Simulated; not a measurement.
# C4O4, a composed functional: a self-consistent calculation at fixed positions

Program: an electronic-structure code (development build), plane waves with its own PAW datasets. The cell is strained, with displaced atoms. It was generated, and needn't be a real material.

## Input

Lengths are in Å, energies in eV and positions fractional. Keys for the starting density, mixing and convergence are left out.

```yaml
crystal:
  lattice:
    - [5.83256304, -0.0489465, -0.07044406]
    - [-0.0489465, 5.77184264, 0.03658074]
    - [-0.07044406, 0.03658074, 5.70824054]
  atoms:
    - { symbol: C, position: [0.96483933, 0.95365911, 0.95157471] }
    - { symbol: C, position: [0.53795436, 0.03138214, 0.45938697] }
    - { symbol: C, position: [0.45590814, 0.52220374, 0.03051615] }
    - { symbol: C, position: [0.040105, 0.46512227, 0.54205146] }
    - { symbol: O, position: [0.06714453, 0.09447481, 0.06066485] }
    - { symbol: O, position: [0.43271874, 0.93083234, 0.56406028] }
    - { symbol: O, position: [0.56571776, 0.43840738, 0.93296826] }
    - { symbol: O, position: [0.9286245, 0.58066045, 0.43864437] }
kpoints:
  mp_grid: { grid: [2, 2, 2], shift: [0, 0, 0] }
magnetization:
  spin_polarized: false
scf:
  occupations: { method: methfessel_paxton, width: 0.098 }
hamiltonian:
  pseudopotentials: { kind: paw }
  xc: { exchange: pbe, correlation: pbe, exx: { coeff: 0.421 } }
basis:
  ecutwfc: 420
```

## Result

The hybrid ran on the mesh above. Its free energy and density were then corrected to a 3×3×3 mesh, by adding the change that a PBE run showed between the two meshes.

- Free energy: -3263.7082 eV per cell, -407.9635 eV per atom (its zero depends on the PAW datasets)
- Valence electrons: 40
- k-points at the start of the run: 8
- Spin: not polarised

Electrons near each atom are the smooth valence density's integral over a sphere (radii in Å: C 1.06, O 0.95). The spheres may overlap, only waves up to 11 Å⁻¹ are summed, and the values aren't ionic charges.

| Atom | Electrons |
|---|---|
| C 1 | 4.46 |
| C 2 | 5.32 |
| C 3 | 5.58 |
| C 4 | 4.93 |
| O 5 | 5.95 |
| O 6 | 6.24 |
| O 7 | 6.33 |
| O 8 | 6.10 |

Long-wave Fourier components of the smooth valence density, as its integral over the cell times exp(-iG·r), in electrons:

| h k l | d, Å | Re | Im |
|---|---|---|---|
| 1 0 0 | 5.831 | -0.07 | -0.18 |
| 0 1 0 | 5.771 | -0.51 | -0.15 |
| 0 0 1 | 5.707 | -0.02 | 0.60 |
| 1 -1 0 | 4.136 | 0.58 | -4.30 |
| 1 0 -1 | 4.129 | -0.04 | 3.83 |
| 0 1 1 | 4.083 | -1.16 | -6.25 |
| 1 1 0 | 4.068 | -0.77 | -4.72 |
| 0 1 -1 | 4.033 | -0.47 | -6.01 |
| 1 0 1 | 4.030 | 0.09 | -4.60 |
| 1 -1 -1 | 3.391 | 22.6 | 1.55 |
| 1 1 -1 | 3.325 | 22.1 | -1.88 |
| 1 -1 1 | 3.308 | 22.7 | 0.12 |
| 1 1 1 | 3.300 | 22.1 | 1.00 |
| 2 0 0 | 2.915 | 18.4 | 0.22 |

This state isn't known to be the ground state.
